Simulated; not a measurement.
# S4C4N4Ag4, r2SCAN: a self-consistent calculation at fixed positions

Program: an electronic-structure code (development build), plane waves with its own PAW datasets. The cell matches entry 2300528 of the Crystallography Open Database, at 0.998 times its volume per atom.

## Input

Lengths are in Å, energies in eV and positions fractional. Keys for the starting density, mixing and convergence are left out.

```yaml
crystal:
  lattice:
    - [4.080021, 0.0, 0.0]
    - [0.0, 7.037861, 0.0]
    - [0.0, 0.0, 11.210813]
  atoms:
    - { symbol: S, position: [0.0, 0.525, 0.239] }
    - { symbol: S, position: [0.5, 0.975, 0.739] }
    - { symbol: S, position: [0.0, 0.475, 0.761] }
    - { symbol: S, position: [0.5, 0.025, 0.261] }
    - { symbol: C, position: [0.0, 0.656, 0.106] }
    - { symbol: C, position: [0.5, 0.844, 0.606] }
    - { symbol: C, position: [0.0, 0.344, 0.894] }
    - { symbol: C, position: [0.5, 0.156, 0.394] }
    - { symbol: "N", position: [0.0, 0.758, 0.029] }
    - { symbol: "N", position: [0.5, 0.742, 0.529] }
    - { symbol: "N", position: [0.0, 0.242, 0.971] }
    - { symbol: "N", position: [0.5, 0.258, 0.471] }
    - { symbol: Ag, position: [0.0, 0.1718, 0.1434] }
    - { symbol: Ag, position: [0.5, 0.3282, 0.6434] }
    - { symbol: Ag, position: [0.0, 0.8282, 0.8566] }
    - { symbol: Ag, position: [0.5, 0.6718, 0.3566] }
kpoints:
  mp_grid: { grid: [5, 3, 2], shift: [0.5, 0.0, 0.5] }
magnetization:
  spin_polarized: false
scf:
  occupations: { method: fermi_dirac }
  lower_state_search: "off"
hamiltonian:
  pseudopotentials: { kind: paw }
  xc: r2scan
basis:
  ecutwfc: 500
```

## Result

- Free energy: -36579.7128 eV per cell, -2286.2320 eV per atom (its zero depends on the PAW datasets)
- Energy extrapolated to zero smearing: -36579.7128 eV per cell
- Valence electrons: 136
- k-points at the start of the run: 6
- Spin: not polarised

Electrons near each atom are the smooth valence density's integral over a sphere (radii in Å: S 1.32, C 1.06, N 1.02, Ag 1.40). The spheres may overlap, only waves up to 11 Å⁻¹ are summed, and the values aren't ionic charges.

| Atom | Electrons |
|---|---|
| S 1 | 5.51 |
| S 2 | 5.51 |
| S 3 | 5.51 |
| S 4 | 5.51 |
| C 5 | 4.89 |
| C 6 | 4.89 |
| C 7 | 4.89 |
| C 8 | 4.89 |
| N 9 | 5.51 |
| N 10 | 5.51 |
| N 11 | 5.51 |
| N 12 | 5.51 |
| Ag 13 | 18.13 |
| Ag 14 | 18.13 |
| Ag 15 | 18.13 |
| Ag 16 | 18.13 |

Long-wave Fourier components of the smooth valence density, as the integral over the cell of the density times exp(-iG·r), in electrons:

| h k l | d, Å | Re | Im |
|---|---|---|---|
| 0 1 1 | 5.961 | 13.5 | 0.00 |
| 0 1 -1 | 5.961 | 13.5 | 0.00 |
| 0 0 2 | 5.605 | -14.1 | 0.00 |
| 0 1 2 | 4.385 | -37.4 | 0.00 |
| 0 1 -2 | 4.385 | 37.4 | 0.00 |
| 1 0 1 | 3.834 | 61.4 | 0.00 |
| 1 0 -1 | 3.834 | 61.4 | 0.00 |
| 1 1 0 | 3.530 | 8.87 | 0.00 |
| 1 -1 0 | 3.530 | 8.87 | 0.00 |
| 0 2 0 | 3.519 | -37.7 | 0.00 |
| 1 1 1 | 3.367 | -28.0 | 0.00 |
| 1 1 -1 | 3.367 | 28.0 | 0.00 |
| 1 -1 1 | 3.367 | 28.0 | 0.00 |
| 1 -1 -1 | 3.367 | -28.0 | 0.00 |

This state isn't known to be the ground state.
